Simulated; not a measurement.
# C4N8Hg4, PBE: a self-consistent calculation at fixed positions

Program: an electronic-structure code (development build), plane waves with its own PAW datasets. The cell is a slab in vacuum. It was generated, and needn't be a real material.

## Input

Lengths are in Å, energies in eV and positions fractional. Keys for the starting density, mixing and convergence are left out.

```yaml
crystal:
  lattice:
    - [6.951969, 0.0, 0.0]
    - [-2.214251, -5.171083, 0.0]
    - [0.0, 0.0, 16.060557]
  atoms:
    - { symbol: C, position: [0.232042, 0.431646, 0.164142] }
    - { symbol: C, position: [0.271471, 0.569183, 0.380955] }
    - { symbol: C, position: [0.773401, 0.565008, 0.058354] }
    - { symbol: C, position: [0.732989, 0.435178, 0.27756] }
    - { symbol: "N", position: [0.219534, 0.185494, 0.165415] }
    - { symbol: "N", position: [0.285972, 0.817954, 0.386469] }
    - { symbol: "N", position: [0.783621, 0.81364, 0.054045] }
    - { symbol: "N", position: [0.717102, 0.185635, 0.273837] }
    - { symbol: "N", position: [0.303494, 0.656844, 0.164432] }
    - { symbol: "N", position: [0.20757, 0.350099, 0.382246] }
    - { symbol: "N", position: [0.701955, 0.340903, 0.05688] }
    - { symbol: "N", position: [0.796424, 0.649515, 0.275662] }
    - { symbol: Hg, position: [0.761957, 0.995441, 0.168864] }
    - { symbol: Hg, position: [0.744512, 0.006995, 0.389292] }
    - { symbol: Hg, position: [0.242315, 0.997208, 0.052235] }
    - { symbol: Hg, position: [0.262162, 0.994175, 0.271645] }
kpoints:
  mp_grid: { grid: [3, 4, 1], shift: [0.0, 0.0, 0.0] }
magnetization:
  spin_polarized: false
scf:
  occupations: { method: fermi_dirac }
  lower_state_search: "off"
hamiltonian:
  pseudopotentials: { kind: paw }
  xc: pbe
basis:
  ecutwfc: 420
```

## Result

- Free energy: -59315.5462 eV per cell, -3707.2216 eV per atom (its zero depends on the PAW datasets)
- Energy extrapolated to zero smearing: -59315.4822 eV per cell
- Valence electrons: 136
- k-points at the start of the run: 7
- Spin: not polarised

Electrons near each atom are the smooth valence density's integral over a sphere (radii in Å: C 1.06, N 1.02, Hg 1.40). The spheres may overlap, only waves up to 11 Å⁻¹ are summed, and the values aren't ionic charges.

| Atom | Electrons |
|---|---|
| C 1 | 5.09 |
| C 2 | 5.19 |
| C 3 | 5.07 |
| C 4 | 5.28 |
| N 5 | 5.13 |
| N 6 | 4.92 |
| N 7 | 4.90 |
| N 8 | 5.11 |
| N 9 | 5.31 |
| N 10 | 5.36 |
| N 11 | 5.29 |
| N 12 | 5.45 |
| Hg 13 | 18.58 |
| Hg 14 | 18.41 |
| Hg 15 | 18.41 |
| Hg 16 | 18.58 |

Long-wave Fourier components of the smooth valence density, as the integral over the cell of the density times exp(-iG·r), in electrons:

| h k l | d, Å | Re | Im |
|---|---|---|---|
| 0 0 1 | 16.061 | 17.9 | -94.8 |
| 0 0 2 | 8.030 | -16.9 | -6.70 |
| 1 0 0 | 6.391 | -0.21 | 0.02 |
| 1 0 1 | 5.938 | 3.31 | -5.67 |
| 1 0 -1 | 5.938 | 1.14 | -6.94 |
| 0 0 3 | 5.354 | 14.1 | -22.7 |
| 0 1 0 | 5.171 | 52.4 | 0.53 |
| 1 -1 0 | 5.126 | -1.10 | -0.14 |
| 1 0 2 | 5.000 | -1.40 | -3.22 |
| 1 0 -2 | 5.000 | 3.75 | 1.62 |
| 0 1 1 | 4.922 | 6.03 | -35.5 |
| 0 1 -1 | 4.922 | 7.79 | 36.6 |
| 1 -1 1 | 4.883 | 12.4 | -21.1 |
| 1 -1 -1 | 4.883 | 3.96 | -25.3 |

This state isn't known to be the ground state.
